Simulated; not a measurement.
# Yb2H4Ag, PBE: a self-consistent calculation at fixed positions

Program: an electronic-structure code (development build), plane waves with its own PAW datasets. The cell is a crystal's, with a point defect. It was generated, and needn't be a real material.

## Input

Lengths are in Å, energies in eV and positions fractional. Keys for the starting density, mixing and convergence are left out.

```yaml
crystal:
  lattice:
    - [-2.920826, -0.03146, 2.901919]
    - [2.88932, -0.022388, 2.870412]
    - [0.009072, 5.862053, -0.053848]
  atoms:
    - { symbol: Yb, position: [0.993879, 0.984848, 0.979894] }
    - { symbol: Yb, position: [0.476971, 0.423687, 0.499332] }
    - { symbol: H, position: [0.00368, 0.46576, 0.270174] }
    - { symbol: H, position: [0.548159, 0.031777, 0.733554] }
    - { symbol: H, position: [0.02635, 0.505571, 0.720563] }
    - { symbol: H, position: [0.517515, 0.002838, 0.284283] }
    - { symbol: Ag, position: [0.925899, 0.950106, 0.514237] }
kpoints:
  mp_grid: { grid: [5, 5, 3], shift: [0.0, 0.0, 0.0] }
magnetization:
  spin_polarized: false
scf:
  occupations: { method: fermi_dirac }
  lower_state_search: "off"
hamiltonian:
  pseudopotentials: { kind: paw }
  xc: pbe
basis:
  ecutwfc: 420
```

## Result

- Free energy: -35245.0265 eV per cell, -5035.0038 eV per atom (its zero depends on the PAW datasets)
- Energy extrapolated to zero smearing: -35244.9193 eV per cell
- Valence electrons: 71
- k-points at the start of the run: 38
- Spin: not polarised

Electrons near each atom are the smooth valence density's integral over a sphere (radii in Å: Yb 1.40, H 0.66, Ag 1.40). The spheres may overlap, only waves up to 11 Å⁻¹ are summed, and the values aren't ionic charges.

| Atom | Electrons |
|---|---|
| Yb 1 | 21.96 |
| Yb 2 | 22.13 |
| H 3 | 0.61 |
| H 4 | 0.65 |
| H 5 | 0.62 |
| H 6 | 0.63 |
| Ag 7 | 18.28 |

Long-wave Fourier components of the smooth valence density, as its integral over the cell times exp(-iG·r), in electrons:

| h k l | d, Å | Re | Im |
|---|---|---|---|
| 0 0 1 | 5.861 | -17.7 | 4.10 |
| 1 0 0 | 4.117 | 13.8 | 4.91 |
| 0 1 0 | 4.072 | 16.4 | -2.76 |
| 1 0 -1 | 3.393 | 23.3 | -6.33 |
| 0 1 -1 | 3.362 | 20.5 | 2.15 |
| 1 0 1 | 3.345 | 21.8 | 0.47 |
| 0 1 1 | 3.327 | 19.1 | 8.98 |
| 0 0 2 | 2.931 | 41.3 | 2.04 |
| 1 -1 0 | 2.905 | 40.7 | -3.95 |
| 1 1 0 | 2.886 | 35.0 | 20.6 |
| 1 1 -1 | 2.608 | -3.56 | -17.3 |
| 1 -1 -1 | 2.606 | -9.96 | -0.50 |
| 1 -1 1 | 2.600 | -9.94 | 5.17 |
| 1 1 1 | 2.570 | -6.35 | -11.9 |

This state isn't known to be the ground state.
